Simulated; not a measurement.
# Co2O2, a composed functional: a self-consistent calculation at fixed positions

Program: an electronic-structure code (development build), plane waves with its own PAW datasets. The cell is a known structure type with other elements put in, at an estimated volume. It was generated, and needn't be a real material.

## Input

Lengths are in Å, energies in eV and positions fractional. Keys for the starting density, mixing and convergence are left out.

```yaml
crystal:
  lattice:
    - [1.530942, 2.651664, 0.0]
    - [-1.530942, 2.651664, 0.0]
    - [0.0, 0.0, 4.893052]
  atoms:
    - { symbol: Co, position: [0.3333, 0.3334, 0.0], spin: 3.0 }
    - { symbol: Co, position: [0.6666, 0.6667, 0.5], spin: -3.0 }
    - { symbol: O, position: [0.3333, 0.3334, 0.3833] }
    - { symbol: O, position: [0.6666, 0.6667, 0.8833] }
kpoints:
  mp_grid: { grid: [7, 7, 4], shift: [0.0, 0.0, 0.5] }
magnetization:
  spin_polarized: true
scf:
  occupations: { method: gaussian, width: 0.0189 }
hamiltonian:
  pseudopotentials: { kind: paw }
  xc: { exchange: { pbe: 0.4, b88: 0.6 }, correlation: lyp }
basis:
  ecutwfc: 420
```

## Result

- Free energy: -11397.8269 eV per cell, -2849.4567 eV per atom (its zero depends on the PAW datasets)
- Energy extrapolated to zero smearing: -11397.8265 eV per cell
- Valence electrons: 46
- k-points at the start of the run: 56
- Spin: collinear
- Total spin moment of the cell: about 0.0 μB

Electrons near each atom are the smooth valence density's integral over a sphere (radii in Å: Co 1.39, O 0.95). The spheres may overlap, only waves up to 11 Å⁻¹ are summed, and the values aren't ionic charges. The spin moments are the program's own, from other spheres that don't overlap.

| Atom | Electrons | Spin moment, μB |
|---|---|---|
| Co 1 | 17.62 | 1.70 |
| Co 2 | 17.62 | -1.70 |
| O 3 | 5.81 | -0.11 |
| O 4 | 5.81 | 0.11 |

Long-wave Fourier components of the smooth valence density, as its integral over the cell times exp(-iG·r), in electrons:

| h k l | d, Å | Re | Im |
|---|---|---|---|
| 0 1 0 | 2.652 | -15.8 | 0.01 |
| 1 0 0 | 2.652 | -15.8 | -0.01 |
| 1 1 0 | 2.652 | -15.8 | 0.00 |
| 0 0 2 | 2.446 | 23.2 | 7.60 |
| 0 1 1 | 2.331 | -4.23 | -14.1 |
| 0 1 -1 | 2.331 | 4.23 | -14.1 |
| 1 0 1 | 2.331 | -4.23 | -14.1 |
| 1 0 -1 | 2.331 | 4.23 | -14.1 |
| 1 1 1 | 2.331 | 4.23 | 14.1 |
| 1 1 -1 | 2.331 | -4.23 | 14.1 |
| 0 1 2 | 1.798 | -9.03 | -2.53 |
| 0 1 -2 | 1.798 | -9.03 | 2.53 |
| 1 0 2 | 1.798 | -9.03 | -2.53 |
| 1 0 -2 | 1.798 | -9.03 | 2.53 |

This state isn't known to be the ground state.
